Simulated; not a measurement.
# La2Mo2Ge6, PBE: a self-consistent calculation at fixed positions

Program: an electronic-structure code (development build), plane waves with its own PAW datasets. The cell is a known structure type with other elements put in, at an estimated volume. It was generated, and needn't be a real material.

## Input

Lengths are in Å, energies in eV and positions fractional. Keys for the starting density, mixing and convergence are left out.

```yaml
crystal:
  lattice:
    - [4.38166923, 4.38166923, 0.0]
    - [6.57250335, 2.19083412, -5.00419499]
    - [2.19083412, 6.57250335, -5.00419499]
  atoms:
    - { symbol: La, position: [0.0, 0.0, 0.0] }
    - { symbol: La, position: [0.5, 0.5, 0.5] }
    - { symbol: Mo, position: [0.3272, 0.3364, 0.3364] }
    - { symbol: Mo, position: [0.8272, 0.8364, 0.8364] }
    - { symbol: Ge, position: [0.36614, 0.06693, 0.06693] }
    - { symbol: Ge, position: [0.86614, 0.56693, 0.56693] }
    - { symbol: Ge, position: [0.26372, 0.99314, 0.49314] }
    - { symbol: Ge, position: [0.76372, 0.49314, 0.99314] }
    - { symbol: Ge, position: [0.26372, 0.49314, 0.99314] }
    - { symbol: Ge, position: [0.76372, 0.99314, 0.49314] }
kpoints:
  mp_grid: { grid: [5, 4, 4], shift: [0.5, 0.0, 0.0] }
magnetization:
  spin_polarized: true
  magnetic_field: 26.19
scf:
  occupations: { method: gaussian, width: 0.1772 }
hamiltonian:
  pseudopotentials: { kind: paw }
  xc: pbe
basis:
  ecutwfc: 420
```

## Result

- Free energy: -48184.0120 eV per cell, -4818.4012 eV per atom (its zero depends on the PAW datasets)
- Energy extrapolated to zero smearing: -48183.9676 eV per cell
- Valence electrons: 134
- k-points at the start of the run: 27
- Spin: collinear, with every site's spin moment under 0.01 μB

Electrons near each atom are the smooth valence density's integral over a sphere (radii in Å: La 1.40, Mo 1.40, Ge 1.40). The spheres may overlap, only waves up to 11 Å⁻¹ are summed, and the values aren't ionic charges.

| Atom | Electrons |
|---|---|
| La 1 | 8.35 |
| La 2 | 8.35 |
| Mo 3 | 13.19 |
| Mo 4 | 13.19 |
| Ge 5 | 13.17 |
| Ge 6 | 13.17 |
| Ge 7 | 13.27 |
| Ge 8 | 13.27 |
| Ge 9 | 13.27 |
| Ge 10 | 13.27 |

Long-wave Fourier components of the smooth valence density, as its integral over the cell times exp(-iG·r), in electrons:

| h k l | d, Å | Re | Im |
|---|---|---|---|
| 0 1 1 | 5.004 | -27.5 | -2.21 |
| 1 2 1 | 4.014 | -18.7 | -8.05 |
| 1 0 1 | 4.014 | -18.7 | 8.05 |
| 1 1 0 | 4.014 | -18.7 | 8.05 |
| 1 1 2 | 4.014 | -18.7 | -8.05 |
| 0 1 -1 | 3.098 | 4.69 | 0.00 |
| 2 2 2 | 3.098 | 4.69 | 0.00 |
| 1 0 -1 | 2.654 | 14.2 | -16.4 |
| 1 2 3 | 2.654 | 14.2 | 16.4 |
| 1 3 2 | 2.654 | 14.2 | 16.4 |
| 1 -1 0 | 2.654 | 14.2 | -16.4 |
| 2 1 1 | 2.634 | 47.5 | -1.53 |
| 2 3 3 | 2.634 | 47.5 | 1.52 |
| 0 0 2 | 2.634 | 47.5 | 1.53 |

This state isn't known to be the ground state.
